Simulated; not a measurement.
# Ho3Ta, a composed functional: a self-consistent calculation at fixed positions

Program: an electronic-structure code (development build), plane waves with its own PAW datasets. The cell is a known structure type with other elements put in, at an estimated volume. It was generated, and needn't be a real material.

## Input

Lengths are in Å, energies in eV and positions fractional. Keys for the starting density, mixing and convergence are left out.

```yaml
crystal:
  lattice:
    - [4.50205143, 0.0, 0.0]
    - [0.0, 4.50205143, 0.0]
    - [0.0, 0.0, 4.50205143]
  atoms:
    - { symbol: Ho, position: [0.0, 0.5, 0.5] }
    - { symbol: Ho, position: [0.5, 0.0, 0.5] }
    - { symbol: Ho, position: [0.5, 0.5, 0.0] }
    - { symbol: Ta, position: [0.0, 0.0, 0.0] }
kpoints:
  mp_grid: { grid: [4, 4, 4], shift: [0.5, 0.5, 0.5] }
magnetization:
  spin_polarized: false
scf:
  occupations: { method: fermi_dirac }
  lower_state_search: "off"
hamiltonian:
  pseudopotentials: { kind: paw }
  xc: { exchange: rpbe, correlation: none }
basis:
  ecutwfc: 420
```

## Result

- Free energy: -43487.5431 eV per cell, -10871.8858 eV per atom (its zero depends on the PAW datasets)
- Energy extrapolated to zero smearing: -43486.7710 eV per cell
- Valence electrons: 76
- k-points at the start of the run: 4
- Spin: not polarised

Electrons near each atom are the smooth valence density's integral over a sphere (radii in Å: Ho 1.40, Ta 1.40). The spheres may overlap, only waves up to 11 Å⁻¹ are summed, and the values aren't ionic charges.

| Atom | Electrons |
|---|---|
| Ho 1 | 19.23 |
| Ho 2 | 19.23 |
| Ho 3 | 19.23 |
| Ta 4 | 11.15 |

Long-wave Fourier components of the smooth valence density, as its integral over the cell times exp(-iG·r), in electrons:

| h k l | d, Å | Re | Im |
|---|---|---|---|
| 0 0 1 | 4.502 | -7.44 | 0.00 |
| 0 1 0 | 4.502 | -7.44 | 0.00 |
| 1 0 0 | 4.502 | -7.44 | 0.00 |
| 0 1 1 | 3.183 | -7.14 | 0.00 |
| 0 1 -1 | 3.183 | -7.14 | 0.00 |
| 1 0 1 | 3.183 | -7.14 | 0.00 |
| 1 0 -1 | 3.183 | -7.14 | 0.00 |
| 1 1 0 | 3.183 | -7.14 | 0.00 |
| 1 -1 0 | 3.183 | -7.14 | 0.00 |
| 1 1 1 | 2.599 | 41.8 | 0.00 |
| 1 1 -1 | 2.599 | 41.8 | 0.00 |
| 1 -1 1 | 2.599 | 41.8 | 0.00 |
| 1 -1 -1 | 2.599 | 41.8 | 0.00 |
| 0 0 2 | 2.251 | 36.4 | 0.00 |

This state isn't known to be the ground state.
